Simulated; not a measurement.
# BaO6TbSb, PBE: a self-consistent calculation at fixed positions

Program: an electronic-structure code (development build), plane waves with its own PAW datasets. The cell is a crystal's, with a point defect. It was generated, and needn't be a real material.

## Input

Lengths are in Å, energies in eV and positions fractional. Keys for the starting density, mixing and convergence are left out.

```yaml
crystal:
  lattice:
    - [-0.058128, 4.457838, 4.338332]
    - [4.330813, 0.106874, 4.17333]
    - [4.461847, 4.423869, -0.024159]
  atoms:
    - { symbol: Ba, position: [0.750797, 0.744471, 0.749586] }
    - { symbol: O, position: [0.760405, 0.236946, 0.230565] }
    - { symbol: O, position: [0.237558, 0.765583, 0.2347] }
    - { symbol: O, position: [0.240074, 0.760864, 0.766484] }
    - { symbol: O, position: [0.762272, 0.242692, 0.760004] }
    - { symbol: O, position: [0.232712, 0.234284, 0.76808] }
    - { symbol: O, position: [0.764525, 0.75766, 0.234119] }
    - { symbol: Tb, position: [0.501457, 0.503503, 0.499556] }
    - { symbol: Sb, position: [0.998764, 0.00077, 0.993128] }
kpoints:
  mp_grid: { grid: [4, 4, 4], shift: [0.0, 0.0, 0.0] }
magnetization:
  spin_polarized: false
scf:
  occupations: { method: fermi_dirac }
  lower_state_search: "off"
hamiltonian:
  pseudopotentials: { kind: paw }
  xc: pbe
basis:
  ecutwfc: 420
```

## Result

- Free energy: -25779.5400 eV per cell, -2864.3933 eV per atom (its zero depends on the PAW datasets)
- Energy extrapolated to zero smearing: -25779.1063 eV per cell
- Valence electrons: 80
- k-points at the start of the run: 36
- Spin: not polarised

Electrons near each atom are the smooth valence density's integral over a sphere (radii in Å: Ba 1.40, O 0.95, Tb 1.40, Sb 1.40). The spheres may overlap, only waves up to 11 Å⁻¹ are summed, and the values aren't ionic charges.

| Atom | Electrons |
|---|---|
| Ba 1 | 7.30 |
| O 2 | 5.54 |
| O 3 | 5.52 |
| O 4 | 5.55 |
| O 5 | 5.58 |
| O 6 | 5.59 |
| O 7 | 5.59 |
| Tb 8 | 16.83 |
| Sb 9 | 13.47 |

Long-wave Fourier components of the smooth valence density, as its integral over the cell times exp(-iG·r), in electrons:

| h k l | d, Å | Re | Im |
|---|---|---|---|
| 1 0 0 | 5.133 | -0.85 | 6.65 |
| 0 0 1 | 5.076 | -0.27 | 6.84 |
| 1 1 1 | 5.040 | -0.30 | -5.30 |
| 0 1 0 | 4.877 | -1.33 | 6.40 |
| 0 1 1 | 4.422 | 30.6 | -0.15 |
| 1 0 1 | 4.385 | 30.4 | 0.40 |
| 1 1 0 | 4.263 | 30.2 | -1.15 |
| 1 1 2 | 3.141 | 15.7 | 0.53 |
| 1 0 -1 | 3.139 | 15.7 | -0.69 |
| 2 1 1 | 3.109 | 15.4 | 0.00 |
| 1 -1 0 | 3.087 | 15.3 | -0.19 |
| 0 1 -1 | 3.007 | 14.9 | -0.54 |
| 1 2 1 | 3.004 | 14.9 | -0.97 |
| 0 1 2 | 2.693 | -3.11 | -1.96 |

This state isn't known to be the ground state.
